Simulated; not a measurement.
# Pd3Tl3Dy3, a composed functional: a self-consistent calculation at fixed positions

Program: an electronic-structure code (development build), plane waves with its own PAW datasets. The cell matches entry 1524359 of the Crystallography Open Database, at 0.960 times its volume per atom.

## Input

Lengths are in Å, energies in eV and positions fractional. Keys for the starting density, mixing and convergence are left out.

```yaml
crystal:
  lattice:
    - [7.61661754, 0.0, 0.0]
    - [-3.80830877, 6.59618811, 0.0]
    - [0.0, 0.0, 3.68004966]
  atoms:
    - { symbol: Pd, position: [0.0, 0.0, 0.5] }
    - { symbol: Pd, position: [0.3333, 0.6667, 0.0] }
    - { symbol: Pd, position: [0.6667, 0.3333, 0.0] }
    - { symbol: Tl, position: [0.245, 0.0, 0.0] }
    - { symbol: Tl, position: [0.755, 0.755, 0.0] }
    - { symbol: Tl, position: [0.0, 0.245, 0.0] }
    - { symbol: Dy, position: [0.585, 0.0, 0.5] }
    - { symbol: Dy, position: [0.415, 0.415, 0.5] }
    - { symbol: Dy, position: [0.0, 0.585, 0.5] }
kpoints:
  mp_grid: { grid: [3, 3, 5], shift: [0.0, 0.0, 0.5] }
magnetization:
  spin_polarized: false
scf:
  occupations: { method: fermi_dirac }
  lower_state_search: "off"
hamiltonian:
  pseudopotentials: { kind: paw }
  xc: { exchange: { pbe: 0.89, rpbe: 0.11 }, correlation: lyp }
basis:
  ecutwfc: 420
```

## Result

- Free energy: -86990.7648 eV per cell, -9665.6405 eV per atom (its zero depends on the PAW datasets)
- Energy extrapolated to zero smearing: -86989.6674 eV per cell
- Valence electrons: 153
- k-points at the start of the run: 12
- Spin: not polarised

Electrons near each atom are the smooth valence density's integral over a sphere (radii in Å: Pd 1.40, Tl 1.40, Dy 1.40). The spheres may overlap, only waves up to 11 Å⁻¹ are summed, and the values aren't ionic charges.

| Atom | Electrons |
|---|---|
| Pd 1 | 17.71 |
| Pd 2 | 17.43 |
| Pd 3 | 17.43 |
| Tl 4 | 11.58 |
| Tl 5 | 11.58 |
| Tl 6 | 11.58 |
| Dy 7 | 18.00 |
| Dy 8 | 18.00 |
| Dy 9 | 18.00 |

Long-wave Fourier components of the smooth valence density, as its integral over the cell times exp(-iG·r), in electrons:

| h k l | d, Å | Re | Im |
|---|---|---|---|
| 0 1 0 | 6.596 | -0.95 | 0.00 |
| 1 0 0 | 6.596 | -0.95 | 0.00 |
| 1 -1 0 | 6.596 | -0.97 | 0.00 |
| 1 1 0 | 3.808 | 14.8 | 11.1 |
| 1 -2 0 | 3.808 | 14.8 | 11.1 |
| 2 -1 0 | 3.808 | 14.8 | -11.1 |
| 0 0 1 | 3.680 | -4.61 | 0.00 |
| 0 2 0 | 3.298 | 18.9 | 0.00 |
| 2 0 0 | 3.298 | 18.9 | 0.00 |
| 2 -2 0 | 3.298 | 19.0 | 0.00 |
| 0 1 1 | 3.214 | -7.20 | 0.00 |
| 0 1 -1 | 3.214 | -7.20 | 0.00 |
| 1 0 1 | 3.214 | -7.20 | 0.00 |
| 1 0 -1 | 3.214 | -7.20 | 0.00 |

This state isn't known to be the ground state.
